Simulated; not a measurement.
# Bi4Pr2AuPt, PBE +U: a self-consistent calculation at fixed positions

Program: an electronic-structure code (development build), plane waves with its own PAW datasets. The cell is a crystal's, with a point defect. It was generated, and needn't be a real material.

## Input

Lengths are in Å, energies in eV and positions fractional. Keys for the starting density, mixing and convergence are left out.

```yaml
crystal:
  lattice:
    - [4.145711, -0.09732, 0.006737]
    - [-0.09732, 4.730611, 0.027823]
    - [0.01438, 0.059388, 9.743764]
  atoms:
    - { symbol: Bi, position: [0.177738, 0.240036, 0.843087] }
    - { symbol: Bi, position: [0.733819, 0.657855, 0.215385] }
    - { symbol: Pr, position: [0.78129, 0.795569, 0.786659] }
    - { symbol: Pr, position: [0.232428, 0.209685, 0.261015] }
    - { symbol: Bi, position: [0.773626, 0.303118, 0.518295] }
    - { symbol: Bi, position: [0.281038, 0.74388, 0.510061] }
    - { symbol: Au, position: [0.783355, 0.206992, 0.003734] }
    - { symbol: Pt, position: [0.269594, 0.717748, 0.970368] }
kpoints:
  mp_grid: { grid: [4, 4, 2], shift: [0.5, 0.5, 0.5] }
magnetization:
  spin_polarized: false
scf:
  occupations: { method: methfessel_paxton, width: 0.1248 }
hamiltonian:
  pseudopotentials: { kind: paw }
  xc: pbe
  hubbard: { projectors: atomic, sites: [{ species: Pr, l: f, u_eff: 4.9 }] }
basis:
  ecutwfc: 420
```

## Result

- Free energy: -89122.8919 eV per cell, -11140.3615 eV per atom (its zero depends on the PAW datasets)
- Energy extrapolated to zero smearing: -89122.8925 eV per cell
- Valence electrons: 123
- k-points at the start of the run: 16
- Spin: not polarised

Electrons near each atom are the smooth valence density's integral over a sphere (radii in Å: Bi 1.40, Pr 1.40, Au 1.40, Pt 1.40). The spheres may overlap, only waves up to 11 Å⁻¹ are summed, and the values aren't ionic charges.

| Atom | Electrons |
|---|---|
| Bi 1 | 13.48 |
| Bi 2 | 12.99 |
| Pr 3 | 10.69 |
| Pr 4 | 10.50 |
| Bi 5 | 12.99 |
| Bi 6 | 12.98 |
| Au 7 | 18.26 |
| Pt 8 | 17.15 |

Eigenvalues of the Hubbard occupation matrices (for one spin):

- Pr 3 4f: 0.01 0.01 0.02 0.02 0.02 0.03 0.99
- Pr 4 4f: 0.01 0.01 0.01 0.01 0.01 0.02 0.99

Long-wave Fourier components of the smooth valence density, as its integral over the cell times exp(-iG·r), in electrons:

| h k l | d, Å | Re | Im |
|---|---|---|---|
| 0 0 1 | 9.743 | 19.7 | 2.96 |
| 0 0 2 | 4.872 | 19.8 | 11.6 |
| 0 1 0 | 4.727 | -3.61 | -1.82 |
| 0 1 1 | 4.273 | 4.06 | 2.46 |
| 0 1 -1 | 4.233 | 5.01 | -8.40 |
| 1 0 0 | 4.143 | 6.87 | 1.64 |
| 1 0 1 | 3.817 | 8.97 | 5.13 |
| 1 0 -1 | 3.808 | -0.48 | -4.55 |
| 0 1 2 | 3.413 | 2.62 | -0.11 |
| 0 1 -2 | 3.372 | -4.68 | -6.78 |
| 0 0 3 | 3.248 | -10.4 | 19.6 |
| 1 -1 0 | 3.186 | -11.0 | 8.86 |
| 1 0 2 | 3.161 | 12.6 | 1.04 |
| 1 0 -2 | 3.151 | -15.5 | -6.24 |

This state isn't known to be the ground state.
